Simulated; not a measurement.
# In4Ni2S8, a composed functional: a self-consistent calculation at fixed positions

Program: an electronic-structure code (development build), plane waves with its own PAW datasets. The cell is a slab in vacuum. It was generated, and needn't be a real material.

## Input

Lengths are in Å, energies in eV and positions fractional. Keys for the starting density, mixing and convergence are left out.

```yaml
crystal:
  lattice:
    - [7.29876, 0.0, 0.0]
    - [0.058058, -10.516276, 0.0]
    - [0.0, 0.0, 19.22672614]
  atoms:
    - { symbol: In, position: [0.366362, 0.739581, 0.44209295] }
    - { symbol: In, position: [0.873954, 0.731178, 0.44945576] }
    - { symbol: In, position: [0.123707, 0.490071, 0.55005973] }
    - { symbol: In, position: [0.596744, 0.991954, 0.55128498] }
    - { symbol: Ni, position: [0.129189, 0.112326, 0.46456763] }
    - { symbol: Ni, position: [0.608742, 0.354166, 0.45178003] }
    - { symbol: S, position: [0.878968, 0.50374, 0.45872183] }
    - { symbol: S, position: [0.360336, 0.983797, 0.45056461] }
    - { symbol: S, position: [0.632173, 0.23205, 0.55790705] }
    - { symbol: S, position: [0.130808, 0.262089, 0.55237493] }
    - { symbol: S, position: [0.367071, 0.497054, 0.4429637] }
    - { symbol: S, position: [0.857389, 0.992418, 0.46077701] }
    - { symbol: S, position: [0.141432, 0.727761, 0.53420032] }
    - { symbol: S, position: [0.619796, 0.755274, 0.54651552] }
kpoints:
  mp_grid: { grid: [3, 2, 1], shift: [0.5, 0.5, 0.0] }
magnetization:
  spin_polarized: false
scf:
  occupations: { method: gaussian, width: 0.02 }
  lower_state_search: "off"
hamiltonian:
  pseudopotentials: { kind: paw }
  xc: { exchange: rpw86, correlation: pbe }
efield:
  axis: 3
  dipole_correction: true
basis:
  ecutwfc: 420
```

## Result

- Free energy: -41647.7307 eV per cell, -2974.8379 eV per atom (its zero depends on the PAW datasets)
- Energy extrapolated to zero smearing: -41647.7254 eV per cell
- Valence electrons: 136
- k-points at the start of the run: 3
- Spin: not polarised

Electrons near each atom are the smooth valence density's integral over a sphere (radii in Å: In 1.40, Ni 1.38, S 1.32). The spheres may overlap, only waves up to 11 Å⁻¹ are summed, and the values aren't ionic charges.

| Atom | Electrons |
|---|---|
| In 1 | 11.46 |
| In 2 | 11.44 |
| In 3 | 11.47 |
| In 4 | 11.42 |
| Ni 5 | 17.42 |
| Ni 6 | 17.14 |
| S 7 | 5.28 |
| S 8 | 5.30 |
| S 9 | 5.07 |
| S 10 | 5.17 |
| S 11 | 5.20 |
| S 12 | 5.17 |
| S 13 | 5.36 |
| S 14 | 5.24 |

Long-wave Fourier components of the smooth valence density, as its integral over the cell times exp(-iG·r), in electrons:

| h k l | d, Å | Re | Im |
|---|---|---|---|
| 0 0 1 | 19.227 | -128 | -9.64 |
| 0 1 0 | 10.516 | 0.02 | -0.33 |
| 0 0 2 | 9.613 | 105 | 18.0 |
| 0 1 1 | 9.226 | 2.21 | 2.01 |
| 0 1 -1 | 9.226 | -2.97 | -0.70 |
| 1 0 0 | 7.299 | -2.60 | -4.13 |
| 0 1 2 | 7.095 | -2.61 | -3.76 |
| 0 1 -2 | 7.095 | 5.34 | 0.72 |
| 1 0 1 | 6.824 | 1.21 | 5.03 |
| 1 0 -1 | 6.824 | 2.40 | 2.89 |
| 0 0 3 | 6.409 | -73.0 | -24.0 |
| 1 1 0 | 6.012 | -1.51 | 1.20 |
| 1 -1 0 | 5.981 | -2.60 | -1.94 |
| 1 0 2 | 5.813 | 1.20 | -5.33 |

This state isn't known to be the ground state.
